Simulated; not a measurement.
# Mn2Si2, a composed functional: a self-consistent calculation at fixed positions

Program: an electronic-structure code (development build), plane waves with its own PAW datasets. The cell is a known structure type with other elements put in, at an estimated volume. It was generated, and needn't be a real material.

## Input

Lengths are in Å, energies in eV and positions fractional. Keys for the starting density, mixing and convergence are left out.

```yaml
crystal:
  lattice:
    - [4.093801, 0.0, 0.0]
    - [0.0, 4.093801, 0.0]
    - [0.0, 0.0, 3.925758]
  atoms:
    - { symbol: Mn, position: [0.0, 0.5, 0.5] }
    - { symbol: Mn, position: [0.5, 0.0, 0.5] }
    - { symbol: Si, position: [0.0, 0.0, 0.0] }
    - { symbol: Si, position: [0.5, 0.5, 0.0] }
kpoints:
  mp_grid: { grid: [3, 3, 4], shift: [0, 0, 0] }
magnetization:
  spin_polarized: false
scf:
  occupations: { method: fermi_dirac, width: 0.0847 }
hamiltonian:
  pseudopotentials: { kind: paw }
  xc:
    exchange: hjs_pbesol
    correlation: pbesol
    exx: { coeff: 0.158, omega: 0.159 }
basis:
  ecutwfc: 420
```

## Result

The hybrid ran on the mesh above. Its free energy and density were then corrected to a 5×5×5 mesh, by adding the change that a PBEsol run showed between the two meshes.

- Free energy: -8990.4273 eV per cell, -2247.6068 eV per atom (its zero depends on the PAW datasets)
- Valence electrons: 38
- k-points at the start of the run: 9
- Spin: not polarised

Electrons near each atom are the smooth valence density's integral over a sphere (radii in Å: Mn 1.40, Si 1.40). The spheres may overlap, only waves up to 11 Å⁻¹ are summed, and the values aren't ionic charges.

| Atom | Electrons |
|---|---|
| Mn 1 | 14.22 |
| Mn 2 | 14.22 |
| Si 3 | 3.04 |
| Si 4 | 3.04 |

Long-wave Fourier components of the smooth valence density, as its integral over the cell times exp(-iG·r), in electrons:

| h k l | d, Å | Re | Im |
|---|---|---|---|
| 0 0 1 | 3.926 | -20.3 | 0.00 |
| 1 1 0 | 2.895 | -18.4 | 0.00 |
| 1 -1 0 | 2.895 | -18.4 | 0.00 |
| 1 1 1 | 2.330 | 17.7 | 0.00 |
| 1 1 -1 | 2.330 | 17.7 | 0.00 |
| 1 -1 1 | 2.330 | 17.7 | 0.00 |
| 1 -1 -1 | 2.330 | 17.7 | 0.00 |
| 0 2 0 | 2.047 | 15.3 | 0.00 |
| 2 0 0 | 2.047 | 15.3 | 0.00 |
| 0 0 2 | 1.963 | 14.7 | 0.00 |
| 0 2 1 | 1.815 | -13.7 | 0.00 |
| 0 2 -1 | 1.815 | -13.7 | 0.00 |
| 2 0 1 | 1.815 | -13.7 | 0.00 |
| 2 0 -1 | 1.815 | -13.7 | 0.00 |

This state isn't known to be the ground state.
